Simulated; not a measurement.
# Ir2CB2CeTl2Mo4, PBE: a self-consistent calculation at fixed positions

Program: an electronic-structure code (development build), plane waves with its own PAW datasets. The cell is a stack of two films. It was generated, and needn't be a real material.

## Input

Lengths are in Å, energies in eV and positions fractional. Keys for the starting density, mixing and convergence are left out.

```yaml
crystal:
  lattice:
    - [4.364517, 0.004622, -0.029157]
    - [2.187437, 4.910581, 0.021039]
    - [-0.068156, 0.074312, 10.261407]
  atoms:
    - { symbol: Ir, position: [0.60335, 0.519347, 0.144554] }
    - { symbol: Ir, position: [0.052629, 0.641107, 0.327256] }
    - { symbol: C, position: [0.327576, 0.087873, 0.237894] }
    - { symbol: B, position: [0.437013, 0.834648, 0.281691] }
    - { symbol: B, position: [0.190497, 0.347948, 0.180786] }
    - { symbol: Ce, position: [0.880403, 0.97028, 0.045301] }
    - { symbol: Tl, position: [0.544233, 0.660323, 0.472403] }
    - { symbol: Tl, position: [0.906813, 0.993846, 0.751924] }
    - { symbol: Mo, position: [0.556169, 0.6663, 0.754411] }
    - { symbol: Mo, position: [0.901251, 0.999716, 0.47811] }
    - { symbol: Mo, position: [0.21825, 0.339014, 0.89392] }
    - { symbol: Mo, position: [0.22899, 0.331065, 0.615602] }
kpoints:
  mp_grid: { grid: [5, 4, 2], shift: [0.0, 0.5, 0.5] }
magnetization:
  spin_polarized: false
scf:
  occupations: { method: fermi_dirac }
  lower_state_search: "off"
hamiltonian:
  pseudopotentials: { kind: paw }
  xc: pbe
basis:
  ecutwfc: 420
```

## Result

- Free energy: -73709.8839 eV per cell, -6142.4903 eV per atom (its zero depends on the PAW datasets)
- Energy extrapolated to zero smearing: -73709.6531 eV per cell
- Valence electrons: 138
- k-points at the start of the run: 20
- Spin: not polarised

Electrons near each atom are the smooth valence density's integral over a sphere (radii in Å: Ir 1.40, C 1.06, B 1.15, Ce 1.40, Tl 1.40, Mo 1.40). The spheres may overlap, only waves up to 11 Å⁻¹ are summed, and the values aren't ionic charges.

| Atom | Electrons |
|---|---|
| Ir 1 | 15.93 |
| Ir 2 | 16.27 |
| C 3 | 4.35 |
| B 4 | 3.84 |
| B 5 | 3.47 |
| Ce 6 | 9.31 |
| Tl 7 | 11.78 |
| Tl 8 | 11.58 |
| Mo 9 | 12.34 |
| Mo 10 | 12.62 |
| Mo 11 | 12.29 |
| Mo 12 | 12.29 |

Long-wave Fourier components of the smooth valence density, as its integral over the cell times exp(-iG·r), in electrons:

| h k l | d, Å | Re | Im |
|---|---|---|---|
| 0 0 1 | 10.260 | -10.3 | -0.78 |
| 0 0 2 | 5.130 | -8.30 | -0.78 |
| 0 1 0 | 4.908 | -12.8 | 11.7 |
| 0 1 1 | 4.453 | 9.16 | -1.61 |
| 0 1 -1 | 4.403 | -16.3 | -21.2 |
| 1 1 0 | 3.991 | 4.95 | 5.20 |
| 1 0 0 | 3.985 | 5.10 | -0.05 |
| 1 0 -1 | 3.737 | -9.18 | 2.58 |
| 1 1 -1 | 3.728 | -1.39 | 1.20 |
| 1 1 1 | 3.712 | 0.97 | -6.67 |
| 1 0 1 | 3.692 | -1.74 | 1.08 |
| 0 1 2 | 3.572 | -1.93 | -4.39 |
| 0 1 -2 | 3.521 | 18.8 | -10.9 |
| 0 0 3 | 3.420 | -11.3 | -11.8 |

This state isn't known to be the ground state.
